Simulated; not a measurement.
# Ba2Sc2N8, a composed functional: a self-consistent calculation at fixed positions

Program: an electronic-structure code (development build), plane waves with its own PAW datasets. The cell is a known structure type with other elements put in, at an estimated volume. It was generated, and needn't be a real material.

## Input

Lengths are in Å, energies in eV and positions fractional. Keys for the starting density, mixing and convergence are left out.

```yaml
crystal:
  lattice:
    - [4.141001, 0.0, 0.0]
    - [2.070501, -7.214469, 0.0]
    - [0.0, 0.0, -5.782527]
  atoms:
    - { symbol: Ba, position: [0.14581, 0.70838, 0.24417] }
    - { symbol: Ba, position: [0.85419, 0.29162, 0.74417] }
    - { symbol: Sc, position: [0.41216, 0.17568, 0.2805] }
    - { symbol: Sc, position: [0.58784, 0.82432, 0.7805] }
    - { symbol: "N", position: [0.302, 0.396, 0.4826] }
    - { symbol: "N", position: [0.698, 0.604, 0.9826] }
    - { symbol: "N", position: [0.3329, 0.3342, 0.0107] }
    - { symbol: "N", position: [0.6671, 0.6658, 0.5107] }
    - { symbol: "N", position: [0.5243, 0.9514, 0.0939] }
    - { symbol: "N", position: [0.4757, 0.0486, 0.5939] }
    - { symbol: "N", position: [0.9202, 0.1596, 0.2853] }
    - { symbol: "N", position: [0.0798, 0.8404, 0.7853] }
kpoints:
  mp_grid: { grid: [5, 3, 3], shift: [0.0, 0.0, 0.0] }
magnetization:
  spin_polarized: false
scf:
  occupations: { method: fermi_dirac }
  lower_state_search: "off"
hamiltonian:
  pseudopotentials: { kind: paw }
  xc: { exchange: r2scan, correlation: pbesol }
basis:
  ecutwfc: 500
```

## Result

- Free energy: -19309.9713 eV per cell, -1609.1643 eV per atom (its zero depends on the PAW datasets)
- Energy extrapolated to zero smearing: -19309.7868 eV per cell
- Valence electrons: 82
- k-points at the start of the run: 16
- Spin: not polarised

Electrons near each atom are the smooth valence density's integral over a sphere (radii in Å: Ba 1.40, Sc 1.40, N 1.02). The spheres may overlap, only waves up to 11 Å⁻¹ are summed, and the values aren't ionic charges.

| Atom | Electrons |
|---|---|
| Ba 1 | 7.47 |
| Ba 2 | 7.47 |
| Sc 3 | 10.99 |
| Sc 4 | 10.99 |
| N 5 | 4.52 |
| N 6 | 4.52 |
| N 7 | 4.53 |
| N 8 | 4.53 |
| N 9 | 4.62 |
| N 10 | 4.62 |
| N 11 | 4.53 |
| N 12 | 4.53 |

Long-wave Fourier components of the smooth valence density, as its integral over the cell times exp(-iG·r), in electrons:

| h k l | d, Å | Re | Im |
|---|---|---|---|
| 0 1 0 | 7.215 | 6.39 | 0.00 |
| 0 1 1 | 4.512 | -9.70 | 4.76 |
| 0 1 -1 | 4.512 | 9.70 | 4.76 |
| 1 1 0 | 3.980 | -14.4 | 0.00 |
| 1 0 0 | 3.980 | -14.4 | 0.00 |
| 0 2 0 | 3.607 | -15.4 | 0.00 |
| 1 1 1 | 3.279 | 10.5 | -1.82 |
| 1 1 -1 | 3.279 | -10.5 | -1.82 |
| 1 0 1 | 3.279 | -10.5 | 1.82 |
| 1 0 -1 | 3.279 | 10.5 | 1.82 |
| 1 2 0 | 3.138 | 1.14 | 0.00 |
| 1 -1 0 | 3.138 | 1.14 | 0.00 |
| 0 2 1 | 3.061 | -16.5 | 5.88 |
| 0 2 -1 | 3.061 | 16.5 | 5.88 |

This state isn't known to be the ground state.
